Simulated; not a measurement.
# Hg2Gd2Cs2Se6, a composed functional: a self-consistent calculation at fixed positions

Program: an electronic-structure code (development build), plane waves with its own PAW datasets. The cell is strained, with displaced atoms. It was generated, and needn't be a real material.

## Input

Lengths are in Å, energies in eV and positions fractional. Keys for the starting density, mixing and convergence are left out.

```yaml
crystal:
  lattice:
    - [4.217486, 0.000532, 0.001145]
    - [2.107756, -7.839043, 0.001771]
    - [-0.002974, 0.001678, -10.967972]
  atoms:
    - { symbol: Hg, position: [0.453287, 0.090928, 0.752035] }
    - { symbol: Hg, position: [0.540368, 0.90082, 0.248519] }
    - { symbol: Gd, position: [0.020995, 0.008376, 0.000701] }
    - { symbol: Gd, position: [0.980854, 0.004191, 0.507197] }
    - { symbol: Cs, position: [0.750931, 0.501336, 0.738599] }
    - { symbol: Cs, position: [0.240051, 0.478063, 0.238532] }
    - { symbol: Se, position: [0.444221, 0.233728, 0.962949] }
    - { symbol: Se, position: [0.616457, 0.755102, 0.458039] }
    - { symbol: Se, position: [0.59977, 0.767779, 0.054996] }
    - { symbol: Se, position: [0.337312, 0.256147, 0.544076] }
    - { symbol: Se, position: [0.096655, 0.860314, 0.760415] }
    - { symbol: Se, position: [0.917448, 0.112179, 0.249053] }
kpoints:
  mp_grid: { grid: [5, 3, 2], shift: [0.0, 0.5, 0.0] }
magnetization:
  spin_polarized: false
scf:
  occupations: { method: fermi_dirac }
  lower_state_search: "off"
hamiltonian:
  pseudopotentials: { kind: paw }
  xc: { exchange: slater, correlation: pbe }
basis:
  ecutwfc: 420
```

## Result

- Free energy: -87916.4634 eV per cell, -7326.3720 eV per atom (its zero depends on the PAW datasets)
- Energy extrapolated to zero smearing: -87915.5900 eV per cell
- Valence electrons: 190
- k-points at the start of the run: 16
- Spin: not polarised

Electrons near each atom are the smooth valence density's integral over a sphere (radii in Å: Hg 1.40, Gd 1.40, Cs 1.40, Se 1.40). The spheres may overlap, only waves up to 11 Å⁻¹ are summed, and the values aren't ionic charges.

| Atom | Electrons |
|---|---|
| Hg 1 | 18.64 |
| Hg 2 | 18.79 |
| Gd 3 | 15.89 |
| Gd 4 | 15.78 |
| Cs 5 | 6.65 |
| Cs 6 | 6.66 |
| Se 7 | 15.04 |
| Se 8 | 14.97 |
| Se 9 | 15.12 |
| Se 10 | 14.95 |
| Se 11 | 14.95 |
| Se 12 | 15.02 |

Long-wave Fourier components of the smooth valence density, as its integral over the cell times exp(-iG·r), in electrons:

| h k l | d, Å | Re | Im |
|---|---|---|---|
| 0 0 1 | 10.968 | 1.33 | -0.82 |
| 0 1 0 | 7.839 | 72.4 | 0.38 |
| 0 1 -1 | 6.379 | -10.3 | 0.84 |
| 0 1 1 | 6.377 | 18.5 | -1.58 |
| 0 0 2 | 5.484 | 2.86 | -4.44 |
| 0 1 -2 | 4.494 | -4.46 | -5.43 |
| 0 1 2 | 4.493 | -5.46 | -2.64 |
| 1 0 0 | 4.073 | -20.2 | -0.94 |
| 1 1 0 | 4.072 | -13.0 | -1.65 |
| 0 2 0 | 3.920 | -4.97 | 1.67 |
| 1 0 -1 | 3.819 | -26.1 | -0.46 |
| 1 1 -1 | 3.818 | 21.7 | 0.05 |
| 1 0 1 | 3.818 | 15.6 | 1.81 |
| 1 1 1 | 3.817 | -10.8 | 3.26 |

This state isn't known to be the ground state.
